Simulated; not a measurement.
# Cd2Hg2O4, r2SCAN: a self-consistent calculation at fixed positions

Program: an electronic-structure code (development build), plane waves with its own PAW datasets. The cell is strained, with displaced atoms. It was generated, and needn't be a real material.

## Input

Lengths are in Å, energies in eV and positions fractional. Keys for the starting density, mixing and convergence are left out.

```yaml
crystal:
  lattice:
    - [2.951445, 5.165478, -0.004025]
    - [3.001817, -1.750685, 0.005911]
    - [-2.853218, -1.699885, -5.845982]
  atoms:
    - { symbol: Cd, position: [0.997637, 0.021514, 0.004919] }
    - { symbol: Cd, position: [0.493825, 0.481734, 0.007312] }
    - { symbol: Hg, position: [0.512481, 0.014832, 0.510905] }
    - { symbol: Hg, position: [0.019206, 0.515911, 0.498839] }
    - { symbol: O, position: [0.297639, 0.579865, 0.209322] }
    - { symbol: O, position: [0.777639, 0.10719, 0.21216] }
    - { symbol: O, position: [0.249539, 0.927342, 0.804986] }
    - { symbol: O, position: [0.726827, 0.360658, 0.797959] }
kpoints:
  mp_grid: { grid: [4, 5, 3], shift: [0.0, 0.5, 0.5] }
magnetization:
  spin_polarized: false
scf:
  occupations: { method: gaussian, width: 0.1241 }
  lower_state_search: "off"
hamiltonian:
  pseudopotentials: { kind: paw }
  xc: r2scan
basis:
  ecutwfc: 500
```

## Result

- Free energy: -46462.1827 eV per cell, -5807.7728 eV per atom (its zero depends on the PAW datasets)
- Energy extrapolated to zero smearing: -46462.1827 eV per cell
- Valence electrons: 104
- k-points at the start of the run: 31
- Spin: not polarised

Electrons near each atom are the smooth valence density's integral over a sphere (radii in Å: Cd 1.40, Hg 1.40, O 0.95). The spheres may overlap, only waves up to 11 Å⁻¹ are summed, and the values aren't ionic charges.

| Atom | Electrons |
|---|---|
| Cd 1 | 18.66 |
| Cd 2 | 18.79 |
| Hg 3 | 18.87 |
| Hg 4 | 18.69 |
| O 5 | 5.64 |
| O 6 | 5.63 |
| O 7 | 5.63 |
| O 8 | 5.72 |

Long-wave Fourier components of the smooth valence density, as its integral over the cell times exp(-iG·r), in electrons:

| h k l | d, Å | Re | Im |
|---|---|---|---|
| 0 0 1 | 5.845 | 7.05 | -0.55 |
| 1 0 0 | 5.328 | -1.55 | -1.04 |
| 1 0 -1 | 5.275 | -0.42 | 1.10 |
| 0 1 0 | 3.345 | 0.73 | -5.73 |
| 0 1 -1 | 3.316 | -0.45 | -6.90 |
| 1 0 1 | 3.278 | -0.29 | -0.90 |
| 1 0 -2 | 3.241 | 0.75 | -3.64 |
| 1 -1 0 | 3.012 | -6.20 | 2.03 |
| 1 1 -1 | 2.988 | 42.4 | -2.32 |
| 2 0 -1 | 2.974 | -7.50 | 7.82 |
| 0 0 2 | 2.923 | 35.8 | -2.35 |
| 1 -1 -1 | 2.686 | 31.2 | 3.81 |
| 1 1 0 | 2.683 | 14.0 | 4.57 |
| 1 -1 1 | 2.669 | 58.7 | -2.69 |

This state isn't known to be the ground state.
